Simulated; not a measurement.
# RbHgFe3, a composed functional: a self-consistent calculation at fixed positions

Program: an electronic-structure code (development build), plane waves with its own PAW datasets. The cell is a known structure type with other elements put in, at an estimated volume. It was generated, and needn't be a real material.

## Input

Lengths are in Å, energies in eV and positions fractional. Keys for the starting density, mixing and convergence are left out.

```yaml
crystal:
  lattice:
    - [4.41158255, 0.0, 0.0]
    - [0.0, 4.41158255, 0.0]
    - [0.0, 0.0, 4.41158255]
  atoms:
    - { symbol: Rb, position: [0.0, 0.0, 0.0] }
    - { symbol: Hg, position: [0.5, 0.5, 0.5] }
    - { symbol: Fe, position: [0.5, 0.5, 0.0], spin: 4.0 }
    - { symbol: Fe, position: [0.0, 0.5, 0.5], spin: -4.0 }
    - { symbol: Fe, position: [0.5, 0.0, 0.5], spin: 4.0 }
kpoints:
  mp_grid: { grid: [2, 2, 2], shift: [0, 0, 0] }
magnetization:
  spin_polarized: true
scf:
  occupations: { method: fermi_dirac }
hamiltonian:
  pseudopotentials: { kind: paw }
  xc: { preset: r2scan0, exx: 0.127 }
basis:
  ecutwfc: 500
```

## Result

The hybrid ran on the mesh above. Its free energy and density were then corrected to a 4×4×4 mesh, by adding the change that an r2SCAN run showed between the two meshes.

- Free energy: -30548.2078 eV per cell, -6109.6416 eV per atom (its zero depends on the PAW datasets)
- Valence electrons: 77
- k-points at the start of the run: 6
- Spin: collinear
- Total spin moment of the cell: about 8.5 μB

Electrons near each atom are the smooth valence density's integral over a sphere (radii in Å: Rb 1.40, Hg 1.40, Fe 1.40). The spheres may overlap, only waves up to 11 Å⁻¹ are summed, and the values aren't ionic charges. The spin moments are the program's own, from other spheres that don't overlap.

| Atom | Electrons | Spin moment, μB |
|---|---|---|
| Rb 1 | 7.66 | -0.06 |
| Hg 2 | 19.99 | 0.13 |
| Fe 3 | 16.03 | 2.80 |
| Fe 4 | 16.03 | 2.81 |
| Fe 5 | 16.03 | 2.80 |

Long-wave Fourier components of the smooth valence density, as its integral over the cell times exp(-iG·r), in electrons:

| h k l | d, Å | Re | Im |
|---|---|---|---|
| 0 0 1 | 4.412 | -23.3 | 0.00 |
| 0 1 0 | 4.412 | -23.3 | 0.00 |
| 1 0 0 | 4.412 | -23.3 | 0.00 |
| 0 1 1 | 3.119 | 5.47 | 0.00 |
| 0 1 -1 | 3.119 | 5.47 | 0.00 |
| 1 0 1 | 3.119 | 5.53 | 0.00 |
| 1 0 -1 | 3.119 | 5.53 | 0.00 |
| 1 1 0 | 3.119 | 5.53 | 0.00 |
| 1 -1 0 | 3.119 | 5.53 | 0.00 |
| 1 1 1 | 2.547 | 23.5 | 0.00 |
| 1 1 -1 | 2.547 | 23.5 | 0.00 |
| 1 -1 1 | 2.547 | 23.5 | 0.00 |
| 1 -1 -1 | 2.547 | 23.5 | 0.00 |
| 0 0 2 | 2.206 | 39.0 | 0.00 |

This state isn't known to be the ground state.
